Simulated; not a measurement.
# Mo2Ta2N2, RPBE: a self-consistent calculation at fixed positions

Program: an electronic-structure code (development build), plane waves with its own PAW datasets. The cell matches entry 1525430 of the Crystallography Open Database, at 0.982 times its volume per atom.

## Input

Lengths are in Å, energies in eV and positions fractional. Keys for the starting density, mixing and convergence are left out.

```yaml
crystal:
  lattice:
    - [3.06235574, 0.0, 0.0]
    - [0.0, 3.06235574, 0.0]
    - [0.0, 0.0, 7.75279933]
  atoms:
    - { symbol: Mo, position: [0.0, 0.5, 0.9] }
    - { symbol: Mo, position: [0.5, 0.0, 0.1] }
    - { symbol: Ta, position: [0.0, 0.5, 0.335] }
    - { symbol: Ta, position: [0.5, 0.0, 0.665] }
    - { symbol: "N", position: [0.0, 0.5, 0.617] }
    - { symbol: "N", position: [0.5, 0.0, 0.383] }
kpoints:
  mp_grid: { grid: [6, 6, 3], shift: [0.0, 0.0, 0.5] }
magnetization:
  spin_polarized: false
scf:
  occupations: { method: fermi_dirac }
  lower_state_search: "off"
hamiltonian:
  pseudopotentials: { kind: paw }
  xc: rpbe
basis:
  ecutwfc: 420
```

## Result

- Free energy: -30590.8297 eV per cell, -5098.4716 eV per atom (its zero depends on the PAW datasets)
- Energy extrapolated to zero smearing: -30590.7945 eV per cell
- Valence electrons: 64
- k-points at the start of the run: 20
- Spin: not polarised

Electrons near each atom are the smooth valence density's integral over a sphere (radii in Å: Mo 1.40, Ta 1.40, N 1.02). The spheres may overlap, only waves up to 11 Å⁻¹ are summed, and the values aren't ionic charges.

| Atom | Electrons |
|---|---|
| Mo 1 | 13.04 |
| Mo 2 | 13.04 |
| Ta 3 | 11.58 |
| Ta 4 | 11.58 |
| N 5 | 5.13 |
| N 6 | 5.13 |

Long-wave Fourier components of the smooth valence density, as its integral over the cell times exp(-iG·r), in electrons:

| h k l | d, Å | Re | Im |
|---|---|---|---|
| 0 0 1 | 7.753 | 1.88 | 0.00 |
| 0 0 2 | 3.876 | -1.34 | 0.00 |
| 0 1 1 | 2.848 | 0.00 | -2.27 |
| 0 1 -1 | 2.848 | 0.00 | 2.27 |
| 1 0 1 | 2.848 | 0.00 | 2.27 |
| 1 0 -1 | 2.848 | 0.00 | -2.27 |
| 0 0 3 | 2.584 | 10.0 | 0.00 |
| 0 1 2 | 2.403 | 0.00 | -14.1 |
| 0 1 -2 | 2.403 | 0.00 | 14.1 |
| 1 0 2 | 2.403 | 0.00 | 14.1 |
| 1 0 -2 | 2.403 | 0.00 | -14.1 |
| 1 1 0 | 2.165 | -22.7 | 0.00 |
| 1 -1 0 | 2.165 | -22.7 | 0.00 |
| 1 1 1 | 2.086 | -0.32 | 0.00 |

This state isn't known to be the ground state.
